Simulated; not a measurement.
# AuLi2SbAg2Be4, a composed functional: a self-consistent calculation at fixed positions

Program: an electronic-structure code (development build), plane waves with its own PAW datasets. The cell is a stack of two films. It was generated, and needn't be a real material.

## Input

Lengths are in Å, energies in eV and positions fractional. Keys for the starting density, mixing and convergence are left out.

```yaml
crystal:
  lattice:
    - [4.514626, 0.000831, -0.004498]
    - [2.258033, 3.900068, -0.006359]
    - [-0.008419, -0.008884, 8.441721]
  atoms:
    - { symbol: Au, position: [0.37635, 0.42285, 0.276983] }
    - { symbol: Li, position: [0.007483, 0.188692, 0.196098] }
    - { symbol: Sb, position: [0.651609, 0.95341, 0.40161] }
    - { symbol: Li, position: [0.658168, 0.913928, 0.046674] }
    - { symbol: Ag, position: [0.558166, 0.416412, 0.613922] }
    - { symbol: Ag, position: [0.854951, 0.771246, 0.722516] }
    - { symbol: Be, position: [0.398524, 0.294063, 0.853831] }
    - { symbol: Be, position: [0.183747, 0.128469, 0.634479] }
    - { symbol: Be, position: [0.348488, 0.764739, 0.852962] }
    - { symbol: Be, position: [0.796756, 0.293707, 0.846081] }
kpoints:
  mp_grid: { grid: [5, 5, 2], shift: [0.0, 0.0, 0.0] }
magnetization:
  spin_polarized: false
scf:
  occupations: { method: fermi_dirac }
  lower_state_search: "off"
hamiltonian:
  pseudopotentials: { kind: paw }
  xc:
    exchange: { pbe: { weight: 1.0, kappa: 0.947, mu: 0.1332 } }
    correlation: { pbe: { weight: 1.0, beta: 0.0797 } }
basis:
  ecutwfc: 420
```

## Result

- Free energy: -35202.6382 eV per cell, -3520.2638 eV per atom (its zero depends on the PAW datasets)
- Energy extrapolated to zero smearing: -35202.5975 eV per cell
- Valence electrons: 86
- k-points at the start of the run: 26
- Spin: not polarised

Electrons near each atom are the smooth valence density's integral over a sphere (radii in Å: Au 1.40, Li 1.40, Sb 1.40, Ag 1.40, Be 1.31). The spheres may overlap, only waves up to 11 Å⁻¹ are summed, and the values aren't ionic charges.

| Atom | Electrons |
|---|---|
| Au 1 | 18.25 |
| Li 2 | 2.81 |
| Sb 3 | 13.71 |
| Li 4 | 2.77 |
| Ag 5 | 18.47 |
| Ag 6 | 18.36 |
| Be 7 | 2.26 |
| Be 8 | 1.79 |
| Be 9 | 2.08 |
| Be 10 | 2.37 |

Long-wave Fourier components of the smooth valence density, as its integral over the cell times exp(-iG·r), in electrons:

| h k l | d, Å | Re | Im |
|---|---|---|---|
| 0 0 1 | 8.442 | -25.4 | 5.98 |
| 0 0 2 | 4.221 | -23.4 | -5.17 |
| 1 1 0 | 3.908 | -0.25 | 30.7 |
| 1 0 0 | 3.907 | -20.8 | 16.1 |
| 0 1 0 | 3.900 | -10.3 | 1.12 |
| 1 1 -1 | 3.550 | -7.56 | -10.5 |
| 1 0 -1 | 3.546 | 30.9 | -19.5 |
| 1 0 1 | 3.545 | -3.99 | 1.57 |
| 0 1 -1 | 3.543 | 18.2 | 3.10 |
| 1 1 1 | 3.542 | 0.35 | -9.28 |
| 0 1 1 | 3.537 | -9.65 | 0.60 |
| 1 1 -2 | 2.872 | 6.87 | -1.23 |
| 1 0 -2 | 2.868 | -8.82 | 2.57 |
| 0 1 -2 | 2.867 | 12.8 | -16.5 |

This state isn't known to be the ground state.
